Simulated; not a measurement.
# PdO2Co, a composed functional: a self-consistent calculation at fixed positions

Program: an electronic-structure code (development build), plane waves with its own PAW datasets. The cell is a crystal's, with a point defect. It was generated, and needn't be a real material.

## Input

Lengths are in Å, energies in eV and positions fractional. Keys for the starting density, mixing and convergence are left out.

```yaml
crystal:
  lattice:
    - [1.44386, 2.545029, 0.022263]
    - [-1.462196, 2.555615, 0.026185]
    - [-0.002103, -1.641617, 6.248188]
  atoms:
    - { symbol: Pd, position: [0.038074, 0.983396, 0.00514] }
    - { symbol: O, position: [0.546256, 0.53147, 0.488967] }
    - { symbol: O, position: [0.121796, 0.127941, 0.340285] }
    - { symbol: Co, position: [0.89254, 0.88928, 0.670765] }
kpoints:
  mp_grid: { grid: [7, 7, 3], shift: [0.5, 0.0, 0.0] }
magnetization:
  spin_polarized: false
scf:
  occupations: { method: fermi_dirac }
  lower_state_search: "off"
hamiltonian:
  pseudopotentials: { kind: paw }
  xc: { exchange: { pbe: 0.23, slater: 0.77 }, correlation: lyp }
basis:
  ecutwfc: 420
```

## Result

- Free energy: -12983.8907 eV per cell, -3245.9727 eV per atom (its zero depends on the PAW datasets)
- Energy extrapolated to zero smearing: -12983.8100 eV per cell
- Valence electrons: 47
- k-points at the start of the run: 74
- Spin: not polarised

Electrons near each atom are the smooth valence density's integral over a sphere (radii in Å: Pd 1.40, O 0.95, Co 1.39). The spheres may overlap, only waves up to 11 Å⁻¹ are summed, and the values aren't ionic charges.

| Atom | Electrons |
|---|---|
| Pd 1 | 17.38 |
| O 2 | 5.44 |
| O 3 | 5.35 |
| Co 4 | 17.09 |

Long-wave Fourier components of the smooth valence density, as its integral over the cell times exp(-iG·r), in electrons:

| h k l | d, Å | Re | Im |
|---|---|---|---|
| 0 0 1 | 6.263 | 0.13 | 8.15 |
| 0 0 2 | 3.132 | 7.38 | -6.77 |
| 1 1 -1 | 2.521 | 18.5 | -4.34 |
| 0 1 0 | 2.514 | 17.4 | 6.31 |
| 1 0 0 | 2.497 | 17.4 | 3.21 |
| 1 1 0 | 2.473 | 15.0 | 4.38 |
| 0 1 -1 | 2.438 | 16.0 | -7.00 |
| 1 0 -1 | 2.427 | 15.3 | -10.5 |
| 0 1 1 | 2.240 | -1.11 | 3.42 |
| 1 0 1 | 2.225 | -1.37 | 0.30 |
| 1 1 -2 | 2.224 | -1.47 | -5.02 |
| 1 1 1 | 2.129 | -7.09 | -1.32 |
| 0 1 -2 | 2.089 | -7.54 | 4.17 |
| 0 0 3 | 2.088 | 17.8 | -2.44 |

This state isn't known to be the ground state.
